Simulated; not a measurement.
# Ti4Cd3, RPBE: a self-consistent calculation at fixed positions

Program: an electronic-structure code (development build), plane waves with its own PAW datasets. The cell is a crystal's, with a point defect. It was generated, and needn't be a real material.

## Input

Lengths are in Å, energies in eV and positions fractional. Keys for the starting density, mixing and convergence are left out.

```yaml
crystal:
  lattice:
    - [5.951985, -0.034129, 0.0713]
    - [-0.017065, 2.955735, -0.014486]
    - [0.109921, -0.044664, 9.06467]
  atoms:
    - { symbol: Ti, position: [0.060909, 0.480885, 0.605363] }
    - { symbol: Ti, position: [0.519288, 0.528713, 0.61604] }
    - { symbol: Ti, position: [0.275835, 0.03536, 0.377311] }
    - { symbol: Ti, position: [0.784646, 0.997483, 0.390759] }
    - { symbol: Cd, position: [0.519248, 0.507929, 0.114164] }
    - { symbol: Cd, position: [0.274119, 0.875534, 0.860423] }
    - { symbol: Cd, position: [0.762685, 0.013207, 0.857331] }
kpoints:
  mp_grid: { grid: [3, 6, 2], shift: [0.5, 0.0, 0.0] }
magnetization:
  spin_polarized: false
scf:
  occupations: { method: fermi_dirac }
  lower_state_search: "off"
hamiltonian:
  pseudopotentials: { kind: paw }
  xc: rpbe
basis:
  ecutwfc: 420
```

## Result

- Free energy: -34803.1808 eV per cell, -4971.8830 eV per atom (its zero depends on the PAW datasets)
- Energy extrapolated to zero smearing: -34803.0586 eV per cell
- Valence electrons: 108
- k-points at the start of the run: 20
- Spin: not polarised

Electrons near each atom are the smooth valence density's integral over a sphere (radii in Å: Ti 1.40, Cd 1.40). The spheres may overlap, only waves up to 11 Å⁻¹ are summed, and the values aren't ionic charges.

| Atom | Electrons |
|---|---|
| Ti 1 | 10.81 |
| Ti 2 | 10.79 |
| Ti 3 | 10.71 |
| Ti 4 | 10.67 |
| Cd 5 | 18.74 |
| Cd 6 | 18.81 |
| Cd 7 | 18.77 |

Long-wave Fourier components of the smooth valence density, as its integral over the cell times exp(-iG·r), in electrons:

| h k l | d, Å | Re | Im |
|---|---|---|---|
| 0 0 1 | 9.062 | 4.31 | 16.4 |
| 1 0 0 | 5.950 | -19.1 | -0.45 |
| 1 0 1 | 5.030 | -12.2 | 12.1 |
| 1 0 -1 | 4.920 | -15.7 | -6.11 |
| 0 0 2 | 4.531 | 1.37 | 16.1 |
| 1 0 2 | 3.647 | -0.53 | 15.2 |
| 1 0 -2 | 3.564 | -0.56 | -14.3 |
| 0 0 3 | 3.021 | -16.3 | 1.79 |
| 2 0 0 | 2.975 | -14.0 | 1.49 |
| 0 1 0 | 2.955 | 9.25 | 7.92 |
| 2 0 1 | 2.847 | -4.96 | -9.25 |
| 0 1 -1 | 2.818 | 11.5 | -1.59 |
| 2 0 -1 | 2.807 | -6.40 | 14.3 |
| 0 1 1 | 2.802 | -2.58 | 14.2 |

This state isn't known to be the ground state.
